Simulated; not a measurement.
# F4Mo2, LDA: a self-consistent calculation at fixed positions

Program: an electronic-structure code (development build), plane waves with its own PAW datasets. The cell is a known structure type with other elements put in, at an estimated volume. It was generated, and needn't be a real material.

## Input

Lengths are in Å, energies in eV and positions fractional. Keys for the starting density, mixing and convergence are left out.

```yaml
crystal:
  lattice:
    - [5.097274, 0.0, 0.0]
    - [0.0, 5.097274, 0.0]
    - [0.0, 0.0, 2.9586966]
  atoms:
    - { symbol: F, position: [0.3018, 0.3018, 0.0] }
    - { symbol: F, position: [0.1982, 0.8018, 0.5] }
    - { symbol: F, position: [0.6982, 0.6982, 0.0] }
    - { symbol: F, position: [0.8018, 0.1982, 0.5] }
    - { symbol: Mo, position: [0.0, 0.0, 0.0] }
    - { symbol: Mo, position: [0.5, 0.5, 0.5] }
kpoints:
  mp_grid: { grid: [4, 4, 6], shift: [0.0, 0.0, 0.5] }
magnetization:
  spin_polarized: false
scf:
  occupations: { method: fermi_dirac, width: 0.0327 }
  lower_state_search: "off"
hamiltonian:
  pseudopotentials: { kind: paw }
  xc: lda
basis:
  ecutwfc: 420
```

## Result

- Free energy: -12856.5765 eV per cell, -2142.7628 eV per atom (its zero depends on the PAW datasets)
- Energy extrapolated to zero smearing: -12856.5638 eV per cell
- Valence electrons: 56
- k-points at the start of the run: 18
- Spin: not polarised

Electrons near each atom are the smooth valence density's integral over a sphere (radii in Å: F 0.96, Mo 1.40). The spheres may overlap, only waves up to 11 Å⁻¹ are summed, and the values aren't ionic charges.

| Atom | Electrons |
|---|---|
| F 1 | 6.76 |
| F 2 | 6.76 |
| F 3 | 6.76 |
| F 4 | 6.76 |
| Mo 5 | 12.91 |
| Mo 6 | 12.91 |

Long-wave Fourier components of the smooth valence density, as its integral over the cell times exp(-iG·r), in electrons:

| h k l | d, Å | Re | Im |
|---|---|---|---|
| 1 1 0 | 3.604 | 20.5 | 0.00 |
| 1 -1 0 | 3.604 | 20.5 | 0.00 |
| 0 1 1 | 2.559 | 6.63 | 0.00 |
| 0 1 -1 | 2.559 | 6.63 | 0.00 |
| 1 0 1 | 2.559 | 6.63 | 0.00 |
| 1 0 -1 | 2.559 | 6.63 | 0.00 |
| 0 2 0 | 2.549 | -2.53 | 0.00 |
| 2 0 0 | 2.549 | -2.53 | 0.00 |
| 1 1 1 | 2.287 | -16.1 | 0.00 |
| 1 1 -1 | 2.287 | -16.1 | 0.00 |
| 1 -1 1 | 2.287 | 16.1 | 0.00 |
| 1 -1 -1 | 2.287 | 16.1 | 0.00 |
| 1 2 0 | 2.280 | 10.2 | 0.00 |
| 1 -2 0 | 2.280 | -10.2 | 0.00 |

This state isn't known to be the ground state.
